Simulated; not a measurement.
# PdCoO2, PBE with spin-orbit coupling: a self-consistent calculation at fixed positions

Program: an electronic-structure code (development build), plane waves with its own PAW datasets. The cell is strained, with displaced atoms. It was generated, and needn't be a real material.

## Input

Lengths are in Å, energies in eV and positions fractional. Keys for the starting density, mixing and convergence are left out.

```yaml
crystal:
  lattice:
    - [1.427443, 2.445792, -0.027955]
    - [-1.352236, 2.402371, -0.038087]
    - [-0.003844, -1.695931, 6.173868]
  atoms:
    - { symbol: Pd, position: [0.978044, 0.947884, 0.967407], spin: 1, spin_axis: [-0.0006, -0.26488, 0.96428] }
    - { symbol: Co, position: [0.468764, 0.548782, 0.509895], spin: 3, spin_axis: [-0.0006, -0.26488, 0.96428] }
    - { symbol: O, position: [0.051485, 0.082172, 0.320329] }
    - { symbol: O, position: [0.927604, 0.964873, 0.669225] }
kpoints:
  mp_grid: { grid: [7, 8, 3], shift: [0.5, 0.5, 0.5] }
magnetization:
  noncollinear: true
  spin_orbit: true
scf:
  occupations: { method: fermi_dirac }
hamiltonian:
  pseudopotentials: { kind: paw_fr }
  xc: pbe
basis:
  ecutwfc: 420
```

## Result

- Free energy: -13233.4949 eV per cell, -3308.3737 eV per atom (its zero depends on the PAW datasets)
- Energy extrapolated to zero smearing: -13233.4651 eV per cell
- Valence electrons: 47
- k-points at the start of the run: 168
- Spin: spinor wavefunctions, with every site's spin moment under 0.01 μB

Electrons near each atom are the smooth valence density's integral over a sphere (radii in Å: Pd 1.40, Co 1.39, O 0.95). The spheres may overlap, only waves up to 11 Å⁻¹ are summed, and the values aren't ionic charges.

| Atom | Electrons |
|---|---|
| Pd 1 | 17.49 |
| Co 2 | 17.99 |
| O 3 | 5.62 |
| O 4 | 5.83 |

Long-wave Fourier components of the smooth valence density, as its integral over the cell times exp(-iG·r), in electrons:

| h k l | d, Å | Re | Im |
|---|---|---|---|
| 0 0 1 | 6.150 | -4.92 | 4.01 |
| 0 0 2 | 3.075 | 18.2 | 2.86 |
| 1 0 0 | 2.420 | 5.32 | -0.41 |
| 1 1 -1 | 2.410 | 0.11 | 2.68 |
| 1 0 -1 | 2.366 | 19.1 | 2.13 |
| 0 1 0 | 2.353 | 4.96 | 5.22 |
| 1 1 0 | 2.328 | 23.9 | 2.43 |
| 0 1 -1 | 2.314 | 18.5 | -1.38 |
| 1 1 -2 | 2.169 | 12.1 | 1.56 |
| 1 0 1 | 2.153 | 12.8 | 3.65 |
| 0 1 1 | 2.097 | 11.4 | 0.97 |
| 0 0 3 | 2.050 | 2.88 | 6.99 |
| 1 0 -2 | 2.044 | -7.05 | -5.14 |
| 0 1 -2 | 2.017 | -6.87 | 2.18 |

This state isn't known to be the ground state.
